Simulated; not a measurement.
# Se2HoRb, PBE +U: a self-consistent calculation at fixed positions

Program: an electronic-structure code (development build), plane waves with its own PAW datasets. The cell is strained, with displaced atoms. It was generated, and needn't be a real material.

## Input

Lengths are in Å, energies in eV and positions fractional. Keys for the starting density, mixing and convergence are left out.

```yaml
crystal:
  lattice:
    - [2.087871, 3.599797, -0.024491]
    - [-2.050241, 3.578071, -0.071783]
    - [-1.973734, 1.08078, 8.347708]
  atoms:
    - { symbol: Se, position: [0.241293, 0.425988, 0.67625] }
    - { symbol: Se, position: [0.813047, 0.414547, 0.299915] }
    - { symbol: Ho, position: [0.560088, 0.963868, 0.492456] }
    - { symbol: Rb, position: [0.023852, 0.955471, 0.032214] }
kpoints:
  mp_grid: { grid: [5, 5, 2], shift: [0.0, 0.0, 0.0] }
magnetization:
  spin_polarized: true
scf:
  occupations: { method: fermi_dirac }
hamiltonian:
  pseudopotentials: { kind: paw }
  xc: pbe
  hubbard:
    projectors: all-electron-ortho-atomic
    sites: [{ species: Ho, l: f, u_eff: 3.24 }]
basis:
  ecutwfc: 420
```

## Result

- Free energy: -25530.6184 eV per cell, -6382.6546 eV per atom (its zero depends on the PAW datasets)
- Energy extrapolated to zero smearing: -25530.6170 eV per cell
- Valence electrons: 62
- k-points at the start of the run: 26
- Spin: collinear
- Total spin moment of the cell: about 4.0 μB

Electrons near each atom are the smooth valence density's integral over a sphere (radii in Å: Se 1.40, Ho 1.40, Rb 1.40). The spheres may overlap, only waves up to 11 Å⁻¹ are summed, and the values aren't ionic charges. The spin moments are the program's own, from other spheres that don't overlap.

| Atom | Electrons | Spin moment, μB |
|---|---|---|
| Se 1 | 15.14 | 0.01 |
| Se 2 | 15.14 | 0.01 |
| Ho 3 | 18.79 | 3.92 |
| Rb 4 | 7.47 | 0.00 |

Eigenvalues of the Hubbard occupation matrices (spin up; spin down):

- Ho 3 4f: 1.00 1.00 1.00 1.00 1.00 1.00 1.00; 0.00 0.03 0.03 0.06 1.00 1.00 1.00

Long-wave Fourier components of the smooth valence density, as its integral over the cell times exp(-iG·r), in electrons:

| h k l | d, Å | Re | Im |
|---|---|---|---|
| 0 0 1 | 8.384 | -23.2 | -3.36 |
| 0 0 2 | 4.192 | 2.78 | -3.54 |
| 1 0 0 | 3.568 | -3.44 | 3.82 |
| 1 1 0 | 3.565 | -14.0 | 1.41 |
| 0 1 1 | 3.516 | -2.21 | 0.97 |
| 0 1 0 | 3.461 | -1.96 | -6.83 |
| 1 0 -1 | 3.456 | -4.62 | -0.04 |
| 1 1 1 | 3.427 | 1.08 | -9.72 |
| 1 1 -1 | 3.152 | 39.3 | 4.31 |
| 1 0 1 | 3.134 | 35.5 | -7.73 |
| 0 1 2 | 3.061 | 30.1 | 13.7 |
| 0 1 -1 | 2.955 | -1.30 | 3.22 |
| 1 0 -2 | 2.920 | 2.89 | 3.43 |
| 1 1 2 | 2.886 | 6.29 | 7.81 |

This state isn't known to be the ground state. An open f shell has many self-consistent states, and a run often ends in a higher one.
